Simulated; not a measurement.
# Sc2Ge2Au2, r2SCAN: a self-consistent calculation at fixed positions

Program: an electronic-structure code (development build), plane waves with its own PAW datasets. The cell is strained, with displaced atoms. It was generated, and needn't be a real material.

## Input

Lengths are in Å, energies in eV and positions fractional. Keys for the starting density, mixing and convergence are left out.

```yaml
crystal:
  lattice:
    - [2.153648, 3.745721, -0.042572]
    - [-2.17583, 3.758528, -0.026746]
    - [-0.025147, -0.063594, 6.941567]
  atoms:
    - { symbol: Sc, position: [0.023974, 0.988826, 0.996106] }
    - { symbol: Sc, position: [0.980875, 0.014948, 0.494789] }
    - { symbol: Ge, position: [0.353367, 0.312101, 0.305411] }
    - { symbol: Ge, position: [0.673282, 0.659331, 0.797561] }
    - { symbol: Au, position: [0.327866, 0.34528, 0.705063] }
    - { symbol: Au, position: [0.665434, 0.667182, 0.20316] }
kpoints:
  mp_grid: { grid: [5, 5, 3], shift: [0.5, 0.0, 0.0] }
magnetization:
  spin_polarized: false
scf:
  occupations: { method: fermi_dirac }
  lower_state_search: "off"
hamiltonian:
  pseudopotentials: { kind: paw }
  xc: r2scan
basis:
  ecutwfc: 500
```

## Result

- Free energy: -39218.6299 eV per cell, -6536.4383 eV per atom (its zero depends on the PAW datasets)
- Energy extrapolated to zero smearing: -39218.6138 eV per cell
- Valence electrons: 88
- k-points at the start of the run: 38
- Spin: not polarised

Electrons near each atom are the smooth valence density's integral over a sphere (radii in Å: Sc 1.40, Ge 1.40, Au 1.40). The spheres may overlap, only waves up to 11 Å⁻¹ are summed, and the values aren't ionic charges.

| Atom | Electrons |
|---|---|
| Sc 1 | 9.43 |
| Sc 2 | 9.46 |
| Ge 3 | 13.20 |
| Ge 4 | 13.19 |
| Au 5 | 18.10 |
| Au 6 | 18.09 |

Long-wave Fourier components of the smooth valence density, as the integral over the cell of the density times exp(-iG·r), in electrons:

| h k l | d, Å | Re | Im |
|---|---|---|---|
| 0 0 1 | 6.941 | -0.40 | 0.17 |
| 0 1 0 | 3.760 | -9.91 | -0.51 |
| 1 1 0 | 3.752 | -9.39 | -0.22 |
| 1 0 0 | 3.740 | -10.4 | 0.47 |
| 0 0 2 | 3.470 | -24.7 | -0.88 |
| 1 1 -1 | 3.326 | 4.68 | -13.1 |
| 1 0 -1 | 3.314 | -4.54 | 8.27 |
| 0 1 -1 | 3.310 | -3.61 | 15.6 |
| 0 1 1 | 3.302 | 3.33 | 10.5 |
| 1 1 1 | 3.275 | -4.44 | -12.3 |
| 1 0 1 | 3.271 | 5.40 | 11.5 |
| 1 1 -2 | 2.571 | 26.5 | -0.57 |
| 1 0 -2 | 2.564 | 26.1 | -1.12 |
| 0 1 -2 | 2.554 | 24.5 | -1.79 |

This state isn't known to be the ground state.
